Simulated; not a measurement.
# O4Os2, r2SCAN: a self-consistent calculation at fixed positions

Program: an electronic-structure code (development build), plane waves with its own PAW datasets. The cell is strained, with displaced atoms. It was generated, and needn't be a real material.

## Input

Lengths are in Å, energies in eV and positions fractional. Keys for the starting density, mixing and convergence are left out.

```yaml
crystal:
  lattice:
    - [4.523739, -0.003344, -0.008385]
    - [-0.003344, 4.598531, 0.002725]
    - [-0.00593, 0.001927, 3.2174]
  atoms:
    - { symbol: O, position: [0.322667, 0.321939, 0.980565] }
    - { symbol: O, position: [0.187445, 0.790785, 0.505732] }
    - { symbol: O, position: [0.693293, 0.669865, 0.010052] }
    - { symbol: O, position: [0.824323, 0.204607, 0.507618] }
    - { symbol: Os, position: [0.989698, 0.996935, 0.009384] }
    - { symbol: Os, position: [0.510937, 0.500363, 0.495431] }
kpoints:
  mp_grid: { grid: [4, 4, 6], shift: [0.0, 0.5, 0.5] }
magnetization:
  spin_polarized: false
scf:
  occupations: { method: fermi_dirac }
  lower_state_search: "off"
hamiltonian:
  pseudopotentials: { kind: paw }
  xc: r2scan
basis:
  ecutwfc: 500
```

## Result

- Free energy: -25065.0016 eV per cell, -4177.5003 eV per atom (its zero depends on the PAW datasets)
- Energy extrapolated to zero smearing: -25064.9526 eV per cell
- Valence electrons: 56
- k-points at the start of the run: 48
- Spin: not polarised

Electrons near each atom are the smooth valence density's integral over a sphere (radii in Å: O 0.95, Os 1.40). The spheres may overlap, only waves up to 11 Å⁻¹ are summed, and the values aren't ionic charges.

| Atom | Electrons |
|---|---|
| O 1 | 5.76 |
| O 2 | 5.74 |
| O 3 | 5.81 |
| O 4 | 5.79 |
| Os 5 | 15.04 |
| Os 6 | 15.46 |

Long-wave Fourier components of the smooth valence density, as the integral over the cell of the density times exp(-iG·r), in electrons:

| h k l | d, Å | Re | Im |
|---|---|---|---|
| 0 1 0 | 4.598 | -2.00 | 0.17 |
| 1 0 0 | 4.524 | 0.25 | 1.62 |
| 1 -1 0 | 3.227 | 21.2 | -0.55 |
| 1 1 0 | 3.223 | 22.2 | 0.10 |
| 0 0 1 | 3.217 | -0.02 | -0.18 |
| 0 1 1 | 2.638 | 10.5 | -0.22 |
| 0 1 -1 | 2.635 | 9.00 | 0.25 |
| 1 0 -1 | 2.627 | 8.28 | 0.49 |
| 1 0 1 | 2.617 | 9.60 | 0.05 |
| 0 2 0 | 2.299 | 2.85 | -0.18 |
| 1 -1 -1 | 2.283 | 12.3 | 0.50 |
| 1 1 -1 | 2.279 | -10.8 | 1.66 |
| 1 1 1 | 2.275 | -11.7 | 0.86 |
| 1 -1 1 | 2.275 | 12.1 | -0.66 |

This state isn't known to be the ground state.
